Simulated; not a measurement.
# Sb2TmNi2, PBE: a self-consistent calculation at fixed positions

Program: an electronic-structure code (development build), plane waves with its own PAW datasets. The cell is a known structure type with other elements put in, then strained and with its atoms displaced. It was generated, and needn't be a real material.

## Input

Lengths are in Å, energies in eV and positions fractional. Keys for the starting density, mixing and convergence are left out.

```yaml
crystal:
  lattice:
    - [0.006651, 4.140731, 0.003592]
    - [4.136978, 0.006651, 0.002048]
    - [2.069492, 2.069618, -4.687849]
  atoms:
    - { symbol: Sb, position: [0.422456, 0.35094, 0.221648] }
    - { symbol: Sb, position: [0.636443, 0.655069, 0.700163] }
    - { symbol: Tm, position: [0.066755, 0.018242, 0.951435] }
    - { symbol: Ni, position: [0.741193, 0.343725, 0.457472] }
    - { symbol: Ni, position: [0.277575, 0.773525, 0.474374] }
kpoints:
  mp_grid: { grid: [5, 5, 4], shift: [0.5, 0.5, 0.5] }
magnetization:
  spin_polarized: false
scf:
  occupations: { method: fermi_dirac }
  lower_state_search: "off"
hamiltonian:
  pseudopotentials: { kind: paw }
  xc: pbe
basis:
  ecutwfc: 420
```

## Result

- Free energy: -37558.7925 eV per cell, -7511.7585 eV per atom (its zero depends on the PAW datasets)
- Energy extrapolated to zero smearing: -37558.6102 eV per cell
- Valence electrons: 89
- k-points at the start of the run: 50
- Spin: not polarised

Electrons near each atom are the smooth valence density's integral over a sphere (radii in Å: Sb 1.40, Tm 1.40, Ni 1.38). The spheres may overlap, only waves up to 11 Å⁻¹ are summed, and the values aren't ionic charges.

| Atom | Electrons |
|---|---|
| Sb 1 | 13.90 |
| Sb 2 | 13.98 |
| Tm 3 | 21.00 |
| Ni 4 | 18.49 |
| Ni 5 | 18.43 |

Long-wave Fourier components of the smooth valence density, as its integral over the cell times exp(-iG·r), in electrons:

| h k l | d, Å | Re | Im |
|---|---|---|---|
| 0 0 1 | 4.691 | -14.3 | -1.37 |
| 1 0 0 | 3.791 | -3.40 | -4.04 |
| 0 1 0 | 3.787 | -0.63 | 0.58 |
| 1 0 1 | 3.786 | 10.7 | -1.99 |
| 0 1 1 | 3.784 | 6.51 | -1.07 |
| 1 1 1 | 2.931 | 6.13 | 2.95 |
| 1 -1 0 | 2.922 | 6.97 | -15.3 |
| 1 0 -1 | 2.498 | 21.1 | -13.9 |
| 0 1 -1 | 2.496 | 30.7 | -12.7 |
| 0 1 2 | 2.493 | 18.6 | 11.1 |
| 1 0 2 | 2.493 | 21.0 | 4.58 |
| 1 1 0 | 2.488 | 33.5 | -17.1 |
| 1 1 2 | 2.484 | 37.4 | 0.72 |
| 1 -1 -1 | 2.481 | 37.9 | -6.94 |

This state isn't known to be the ground state.
